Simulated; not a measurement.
# Zn6Mg10, PBE: a self-consistent calculation at fixed positions

Program: an electronic-structure code (development build), plane waves with its own PAW datasets. The cell is a known structure type with other elements put in, then strained and with its atoms displaced. It was generated, and needn't be a real material.

## Input

Lengths are in Å, energies in eV and positions fractional. Keys for the starting density, mixing and convergence are left out.

```yaml
crystal:
  lattice:
    - [3.864273, 6.776815, 0.092365]
    - [-3.842049, 6.763984, -0.019235]
    - [0.080143, 0.030321, 5.464291]
  atoms:
    - { symbol: Zn, position: [0.618408, 0.360289, 0.243877] }
    - { symbol: Zn, position: [0.595542, 0.041212, 0.737358] }
    - { symbol: Zn, position: [0.017314, 0.597599, 0.242207] }
    - { symbol: Zn, position: [0.391134, 0.558685, 0.738434] }
    - { symbol: Zn, position: [0.369674, 0.991114, 0.249585] }
    - { symbol: Zn, position: [0.986404, 0.361429, 0.754929] }
    - { symbol: Mg, position: [0.250966, 0.741457, 0.249333] }
    - { symbol: Mg, position: [0.251304, 0.012163, 0.780006] }
    - { symbol: Mg, position: [0.000624, 0.280993, 0.242095] }
    - { symbol: Mg, position: [0.742726, 0.271092, 0.750734] }
    - { symbol: Mg, position: [0.741174, 0.974812, 0.29865] }
    - { symbol: Mg, position: [0.020607, 0.736992, 0.736904] }
    - { symbol: Mg, position: [0.313558, 0.33771, 0.03964] }
    - { symbol: Mg, position: [0.682396, 0.646981, 0.490695] }
    - { symbol: Mg, position: [0.662983, 0.619969, 0.049601] }
    - { symbol: Mg, position: [0.367962, 0.318055, 0.507584] }
kpoints:
  mp_grid: { grid: [3, 3, 4], shift: [0.0, 0.5, 0.5] }
magnetization:
  spin_polarized: false
scf:
  occupations: { method: fermi_dirac }
  lower_state_search: "off"
hamiltonian:
  pseudopotentials: { kind: paw }
  xc: pbe
basis:
  ecutwfc: 420
```

## Result

- Free energy: -39149.7205 eV per cell, -2446.8575 eV per atom (its zero depends on the PAW datasets)
- Energy extrapolated to zero smearing: -39149.6409 eV per cell
- Valence electrons: 172
- k-points at the start of the run: 18
- Spin: not polarised

Electrons near each atom are the smooth valence density's integral over a sphere (radii in Å: Zn 1.40, Mg 1.40). The spheres may overlap, only waves up to 11 Å⁻¹ are summed, and the values aren't ionic charges.

| Atom | Electrons |
|---|---|
| Zn 1 | 11.46 |
| Zn 2 | 11.38 |
| Zn 3 | 11.46 |
| Zn 4 | 11.45 |
| Zn 5 | 11.36 |
| Zn 6 | 11.42 |
| Mg 7 | 9.01 |
| Mg 8 | 8.99 |
| Mg 9 | 9.13 |
| Mg 10 | 9.19 |
| Mg 11 | 9.04 |
| Mg 12 | 8.95 |
| Mg 13 | 9.26 |
| Mg 14 | 9.10 |
| Mg 15 | 9.17 |
| Mg 16 | 9.35 |

Long-wave Fourier components of the smooth valence density, as its integral over the cell times exp(-iG·r), in electrons:

| h k l | d, Å | Re | Im |
|---|---|---|---|
| 1 1 0 | 6.770 | -8.53 | 1.58 |
| 1 0 0 | 6.705 | -12.5 | -1.86 |
| 0 1 0 | 6.687 | -18.7 | -10.5 |
| 0 0 1 | 5.462 | -2.20 | -4.80 |
| 1 0 1 | 4.300 | 3.05 | -5.54 |
| 1 1 1 | 4.274 | -2.36 | -1.32 |
| 0 1 -1 | 4.272 | -11.3 | -4.47 |
| 1 1 -1 | 4.229 | 4.13 | -13.2 |
| 0 1 1 | 4.190 | 4.55 | -0.31 |
| 1 0 -1 | 4.173 | 3.59 | -5.94 |
| 2 1 0 | 3.900 | -8.92 | -3.99 |
| 1 2 0 | 3.889 | -16.5 | 1.79 |
| 1 -1 0 | 3.852 | -13.6 | -8.52 |
| 2 2 0 | 3.385 | -21.2 | 5.20 |

This state isn't known to be the ground state.
